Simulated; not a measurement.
# H6, BLYP: a self-consistent calculation at fixed positions

Program: an electronic-structure code (development build), plane waves with its own PAW datasets. The cell is a known structure type with other elements put in, then strained and with its atoms displaced. It was generated, and needn't be a real material.

## Input

Lengths are in Å, energies in eV and positions fractional. Keys for the starting density, mixing and convergence are left out.

```yaml
crystal:
  lattice:
    - [0.062868, 2.652482, 2.510798]
    - [2.655383, -0.050261, 2.623926]
    - [2.663551, 2.773778, -0.058429]
  atoms:
    - { symbol: H, position: [0.548988, 0.645835, 0.627887] }
    - { symbol: H, position: [0.157963, 0.667953, 0.62709] }
    - { symbol: H, position: [0.59736, 0.633264, 0.091012] }
    - { symbol: H, position: [0.665435, 0.072503, 0.668205] }
    - { symbol: H, position: [0.033377, 0.024589, 0.985158] }
    - { symbol: H, position: [0.235007, 0.24809, 0.24196] }
kpoints:
  mp_grid: { grid: [6, 6, 6], shift: [0.0, 0.0, 0.0] }
magnetization:
  spin_polarized: false
scf:
  occupations: { method: cold, width: 0.094 }
  lower_state_search: "off"
hamiltonian:
  pseudopotentials: { kind: paw }
  xc: blyp
basis:
  ecutwfc: 420
```

## Result

- Free energy: -85.3591 eV per cell, -14.2265 eV per atom (its zero depends on the PAW datasets)
- Energy extrapolated to zero smearing: -85.3590 eV per cell
- Valence electrons: 6
- k-points at the start of the run: 112
- Spin: not polarised

Electrons near each atom are the smooth valence density's integral over a sphere (radii in Å: H 0.66). The spheres may overlap, only waves up to 11 Å⁻¹ are summed, and the values aren't ionic charges.

| Atom | Electrons |
|---|---|
| H 1 | 0.47 |
| H 2 | 0.48 |
| H 3 | 0.43 |
| H 4 | 0.44 |
| H 5 | 0.44 |
| H 6 | 0.44 |

Long-wave Fourier components of the smooth valence density, as its integral over the cell times exp(-iG·r), in electrons:

| h k l | d, Å | Re | Im |
|---|---|---|---|
| 0 0 1 | 3.130 | 0.02 | 0.53 |
| 0 1 0 | 3.122 | 0.09 | 0.49 |
| 1 1 1 | 3.044 | -0.60 | -0.03 |
| 1 0 0 | 2.949 | -0.38 | -0.23 |
| 1 0 1 | 2.733 | -0.09 | -0.07 |
| 0 1 1 | 2.627 | -0.34 | -0.09 |
| 1 1 0 | 2.592 | 0.42 | -0.27 |
| 0 1 -1 | 1.945 | 0.78 | -0.33 |
| 1 1 2 | 1.921 | 0.62 | -0.62 |
| 1 -1 0 | 1.868 | 0.57 | 0.45 |
| 1 2 1 | 1.866 | 0.45 | -0.37 |
| 1 0 -1 | 1.825 | 0.51 | 0.19 |
| 2 1 1 | 1.823 | 0.64 | -0.07 |
| 1 0 2 | 1.674 | 0.27 | 0.50 |

This state isn't known to be the ground state.
